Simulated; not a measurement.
# Au2Sn2Ca2Ga, r2SCAN: a self-consistent calculation at fixed positions

Program: an electronic-structure code (development build), plane waves with its own PAW datasets. The cell is a crystal's, with a point defect. It was generated, and needn't be a real material.

## Input

Lengths are in Å, energies in eV and positions fractional. Keys for the starting density, mixing and convergence are left out.

```yaml
crystal:
  lattice:
    - [-2.371806, 3.754526, 4.17426]
    - [4.784457, 0.10072, -0.068311]
    - [2.530596, 3.943028, -4.254414]
  atoms:
    - { symbol: Au, position: [0.891142, 0.623737, 0.525281] }
    - { symbol: Au, position: [0.465434, 0.644204, 0.112302] }
    - { symbol: Sn, position: [0.326378, 0.036025, 0.308223] }
    - { symbol: Sn, position: [0.728767, 0.07131, 0.627753] }
    - { symbol: Ca, position: [0.323059, 0.336758, 0.747879] }
    - { symbol: Ca, position: [0.862062, 0.364847, 0.091536] }
    - { symbol: Ga, position: [0.929214, 0.93437, 0.055099] }
kpoints:
  mp_grid: { grid: [3, 5, 3], shift: [0.0, 0.5, 0.5] }
magnetization:
  spin_polarized: false
scf:
  occupations: { method: fermi_dirac }
  lower_state_search: "off"
hamiltonian:
  pseudopotentials: { kind: paw }
  xc: r2scan
basis:
  ecutwfc: 500
```

## Result

- Free energy: -45838.1007 eV per cell, -6548.3001 eV per atom (its zero depends on the PAW datasets)
- Energy extrapolated to zero smearing: -45838.0572 eV per cell
- Valence electrons: 99
- k-points at the start of the run: 23
- Spin: not polarised

Electrons near each atom are the smooth valence density's integral over a sphere (radii in Å: Au 1.40, Sn 1.40, Ca 1.40, Ga 1.40). The spheres may overlap, only waves up to 11 Å⁻¹ are summed, and the values aren't ionic charges.

| Atom | Electrons |
|---|---|
| Au 1 | 18.11 |
| Au 2 | 17.98 |
| Sn 3 | 12.50 |
| Sn 4 | 12.65 |
| Ca 5 | 8.43 |
| Ca 6 | 8.72 |
| Ga 7 | 12.49 |

Long-wave Fourier components of the smooth valence density, as its integral over the cell times exp(-iG·r), in electrons:

| h k l | d, Å | Re | Im |
|---|---|---|---|
| 0 0 1 | 5.716 | 1.56 | -10.9 |
| 1 0 0 | 5.604 | 1.82 | 11.9 |
| 1 -1 -1 | 4.200 | 20.5 | 21.1 |
| 1 0 -1 | 4.178 | 2.03 | -12.3 |
| 0 1 1 | 4.137 | 10.1 | -0.71 |
| 0 1 0 | 4.100 | 1.20 | 8.03 |
| 1 -1 0 | 3.987 | 6.92 | -1.79 |
| 1 0 1 | 3.846 | -14.5 | -0.73 |
| 1 -1 -2 | 2.992 | -18.5 | -1.71 |
| 0 1 2 | 2.904 | 0.36 | 21.8 |
| 2 -1 -1 | 2.903 | -4.40 | 1.99 |
| 1 1 0 | 2.890 | -1.47 | 1.18 |
| 0 1 -1 | 2.866 | -9.07 | 4.33 |
| 0 0 2 | 2.858 | 10.1 | -27.9 |

This state isn't known to be the ground state.
